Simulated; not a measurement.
# Pd2Ga4Er2, PBE: a self-consistent calculation at fixed positions

Program: an electronic-structure code (development build), plane waves with its own PAW datasets. The cell is a known structure type with other elements put in, then strained and with its atoms displaced. It was generated, and needn't be a real material.

## Input

Lengths are in Å, energies in eV and positions fractional. Keys for the starting density, mixing and convergence are left out.

```yaml
crystal:
  lattice:
    - [4.483166, -0.010741, 0.008835]
    - [2.253892, -5.135109, -0.019065]
    - [-0.01334, -0.03094, -6.702291]
  atoms:
    - { symbol: Pd, position: [0.756299, 0.397654, 0.745865], spin: 1.0 }
    - { symbol: Pd, position: [0.217805, 0.586077, 0.243058], spin: 1.0 }
    - { symbol: Ga, position: [0.38058, 0.259866, 0.93856], spin: 0.0 }
    - { symbol: Ga, position: [0.588075, 0.741892, 0.437835], spin: 0.0 }
    - { symbol: Ga, position: [0.640469, 0.715546, 0.071887], spin: 0.0 }
    - { symbol: Ga, position: [0.393431, 0.236872, 0.568955], spin: 0.0 }
    - { symbol: Er, position: [0.043685, 0.824988, 0.745485], spin: 3.0 }
    - { symbol: Er, position: [0.887548, 0.158399, 0.267253], spin: 3.0 }
kpoints:
  mp_grid: { grid: [5, 4, 3], shift: [0.5, 0.0, 0.0] }
magnetization:
  spin_polarized: true
scf:
  occupations: { method: fermi_dirac, width: 0.0201 }
hamiltonian:
  pseudopotentials: { kind: paw }
  xc: pbe
basis:
  ecutwfc: 420
```

## Result

- Free energy: -53257.5747 eV per cell, -6657.1968 eV per atom (its zero depends on the PAW datasets)
- Energy extrapolated to zero smearing: -53257.5625 eV per cell
- Valence electrons: 132
- k-points at the start of the run: 31
- Spin: collinear
- Total spin moment of the cell: about 5.2 μB

Electrons near each atom are the smooth valence density's integral over a sphere (radii in Å: Pd 1.40, Ga 1.40, Er 1.40). The spheres may overlap, only waves up to 11 Å⁻¹ are summed, and the values aren't ionic charges. The spin moments are the program's own, from other spheres that don't overlap.

| Atom | Electrons | Spin moment, μB |
|---|---|---|
| Pd 1 | 17.40 | 0.01 |
| Pd 2 | 17.40 | 0.01 |
| Ga 3 | 12.15 | 0.00 |
| Ga 4 | 12.19 | 0.00 |
| Ga 5 | 12.15 | 0.00 |
| Ga 6 | 12.21 | 0.00 |
| Er 7 | 19.89 | 2.58 |
| Er 8 | 19.90 | 2.58 |

Long-wave Fourier components of the smooth valence density, as its integral over the cell times exp(-iG·r), in electrons:

| h k l | d, Å | Re | Im |
|---|---|---|---|
| 0 0 1 | 6.702 | -2.51 | -0.13 |
| 0 1 0 | 5.130 | -9.77 | -0.56 |
| 1 1 0 | 4.115 | 15.3 | 7.75 |
| 1 0 0 | 4.101 | 1.27 | 6.73 |
| 0 1 1 | 4.092 | -1.29 | 1.60 |
| 0 1 -1 | 4.055 | -7.45 | 0.37 |
| 1 0 -1 | 3.509 | 1.70 | -1.65 |
| 1 1 1 | 3.507 | -8.38 | 0.50 |
| 1 1 -1 | 3.507 | 2.90 | 4.52 |
| 1 0 1 | 3.487 | -0.07 | 0.64 |
| 0 0 2 | 3.351 | -29.8 | -0.71 |
| 0 1 2 | 2.817 | 6.57 | 2.36 |
| 0 1 -2 | 2.794 | -0.18 | -3.20 |
| 1 2 0 | 2.725 | 8.88 | 0.20 |

This state isn't known to be the ground state. An open f shell has many self-consistent states, and a run often ends in a higher one.
